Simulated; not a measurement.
# Bi2Br2O2, a composed functional: a self-consistent calculation at fixed positions

Program: an electronic-structure code (development build), plane waves with its own PAW datasets. The cell is a known structure type with other elements put in, then strained and with its atoms displaced. It was generated, and needn't be a real material.

## Input

Lengths are in Å, energies in eV and positions fractional. Keys for the starting density, mixing and convergence are left out.

```yaml
crystal:
  lattice:
    - [4.122968, -0.031955, 0.020465]
    - [-0.031955, 4.082759, -0.001908]
    - [0.039284, -0.003663, 7.78008]
  atoms:
    - { symbol: Bi, position: [0.005348, 0.509609, 0.143024] }
    - { symbol: Bi, position: [0.493048, 0.008171, 0.790474] }
    - { symbol: Br, position: [0.996341, 0.489428, 0.576509] }
    - { symbol: Br, position: [0.473407, 0.040378, 0.365884] }
    - { symbol: O, position: [0.007185, 0.981779, 0.015158] }
    - { symbol: O, position: [0.474791, 0.532503, 0.002112] }
kpoints:
  mp_grid: { grid: [5, 5, 3], shift: [0.5, 0.0, 0.0] }
magnetization:
  spin_polarized: false
scf:
  occupations: { method: fermi_dirac }
  lower_state_search: "off"
hamiltonian:
  pseudopotentials: { kind: paw }
  xc: { exchange: slater, correlation: lda }
basis:
  ecutwfc: 420
```

## Result

- Free energy: -30669.8781 eV per cell, -5111.6463 eV per atom (its zero depends on the PAW datasets)
- Energy extrapolated to zero smearing: -30669.8780 eV per cell
- Valence electrons: 56
- k-points at the start of the run: 38
- Spin: not polarised

Electrons near each atom are the smooth valence density's integral over a sphere (radii in Å: Bi 1.40, Br 1.40, O 0.95). The spheres may overlap, only waves up to 11 Å⁻¹ are summed, and the values aren't ionic charges.

| Atom | Electrons |
|---|---|
| Bi 1 | 12.66 |
| Bi 2 | 12.39 |
| Br 3 | 5.96 |
| Br 4 | 6.03 |
| O 5 | 5.53 |
| O 6 | 5.51 |

Long-wave Fourier components of the smooth valence density, as its integral over the cell times exp(-iG·r), in electrons:

| h k l | d, Å | Re | Im |
|---|---|---|---|
| 0 0 1 | 7.780 | 13.6 | -0.02 |
| 1 0 0 | 4.122 | 0.08 | -2.45 |
| 0 1 0 | 4.082 | 0.00 | 0.34 |
| 0 0 2 | 3.890 | 1.24 | -5.14 |
| 1 0 1 | 3.658 | 2.24 | -13.0 |
| 1 0 -1 | 3.628 | 3.00 | 11.0 |
| 0 1 -1 | 3.616 | -2.81 | -8.55 |
| 0 1 1 | 3.614 | -2.13 | 13.8 |
| 1 -1 0 | 2.924 | -11.9 | -1.06 |
| 1 1 0 | 2.878 | -11.5 | 0.84 |
| 1 0 2 | 2.843 | 6.75 | -16.6 |
| 0 1 -2 | 2.817 | -7.51 | -12.8 |
| 1 0 -2 | 2.815 | 5.94 | 15.4 |
| 0 1 2 | 2.815 | -5.12 | 16.0 |

This state isn't known to be the ground state.
